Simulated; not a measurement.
# P2TmH2S6, PBE: a self-consistent calculation at fixed positions

Program: an electronic-structure code (development build), plane waves with its own PAW datasets. The cell is a known structure type with other elements put in, then strained and with its atoms displaced. It was generated, and needn't be a real material.

## Input

Lengths are in Å, energies in eV and positions fractional. Keys for the starting density, mixing and convergence are left out.

```yaml
crystal:
  lattice:
    - [6.42155, 0.064005, -0.043905]
    - [-3.155345, 5.597308, 0.041068]
    - [-0.045209, 0.022729, 6.521623]
  atoms:
    - { symbol: P, position: [0.335884, 0.663467, 0.295683] }
    - { symbol: P, position: [0.666029, 0.325793, 0.701886] }
    - { symbol: Tm, position: [0.999542, 0.004261, 0.991142] }
    - { symbol: H, position: [0.324026, 0.660257, 0.549814] }
    - { symbol: H, position: [0.661287, 0.316746, 0.440176] }
    - { symbol: S, position: [0.173983, 0.820125, 0.213718] }
    - { symbol: S, position: [0.189152, 0.357664, 0.222819] }
    - { symbol: S, position: [0.64889, 0.816475, 0.223659] }
    - { symbol: S, position: [0.829651, 0.184977, 0.792103] }
    - { symbol: S, position: [0.82282, 0.637942, 0.785229] }
    - { symbol: S, position: [0.359365, 0.179376, 0.786888] }
kpoints:
  mp_grid: { grid: [3, 3, 3], shift: [0.0, 0.5, 0.5] }
magnetization:
  spin_polarized: false
scf:
  occupations: { method: fermi_dirac }
  lower_state_search: "off"
hamiltonian:
  pseudopotentials: { kind: paw }
  xc: pbe
basis:
  ecutwfc: 420
```

## Result

- Free energy: -19863.8442 eV per cell, -1805.8040 eV per atom (its zero depends on the PAW datasets)
- Energy extrapolated to zero smearing: -19863.5920 eV per cell
- Valence electrons: 71
- k-points at the start of the run: 14
- Spin: not polarised

Electrons near each atom are the smooth valence density's integral over a sphere (radii in Å: P 1.39, Tm 1.40, H 0.66, S 1.32). The spheres may overlap, only waves up to 11 Å⁻¹ are summed, and the values aren't ionic charges.

| Atom | Electrons |
|---|---|
| P 1 | 6.65 |
| P 2 | 6.65 |
| Tm 3 | 21.37 |
| H 4 | 0.62 |
| H 5 | 0.59 |
| S 6 | 5.76 |
| S 7 | 5.81 |
| S 8 | 5.75 |
| S 9 | 5.91 |
| S 10 | 5.73 |
| S 11 | 5.79 |

Long-wave Fourier components of the smooth valence density, as its integral over the cell times exp(-iG·r), in electrons:

| h k l | d, Å | Re | Im |
|---|---|---|---|
| 0 0 1 | 6.521 | 23.1 | 0.92 |
| 0 1 0 | 5.628 | 17.5 | -0.80 |
| 1 0 0 | 5.625 | 18.0 | -0.02 |
| 1 -1 0 | 5.530 | 18.2 | 0.35 |
| 1 0 -1 | 4.278 | 32.7 | -1.14 |
| 0 1 1 | 4.276 | 32.9 | 0.46 |
| 1 -1 -1 | 4.250 | 8.11 | -0.07 |
| 0 1 -1 | 4.246 | 7.87 | -1.74 |
| 1 0 1 | 4.241 | 8.43 | 1.47 |
| 1 -1 1 | 4.186 | 32.0 | 0.37 |
| 1 1 0 | 3.268 | 16.1 | -0.06 |
| 0 0 2 | 3.260 | -1.92 | 2.71 |
| 1 -2 0 | 3.212 | 15.9 | 0.44 |
| 2 -1 0 | 3.210 | 15.7 | 0.28 |

This state isn't known to be the ground state.
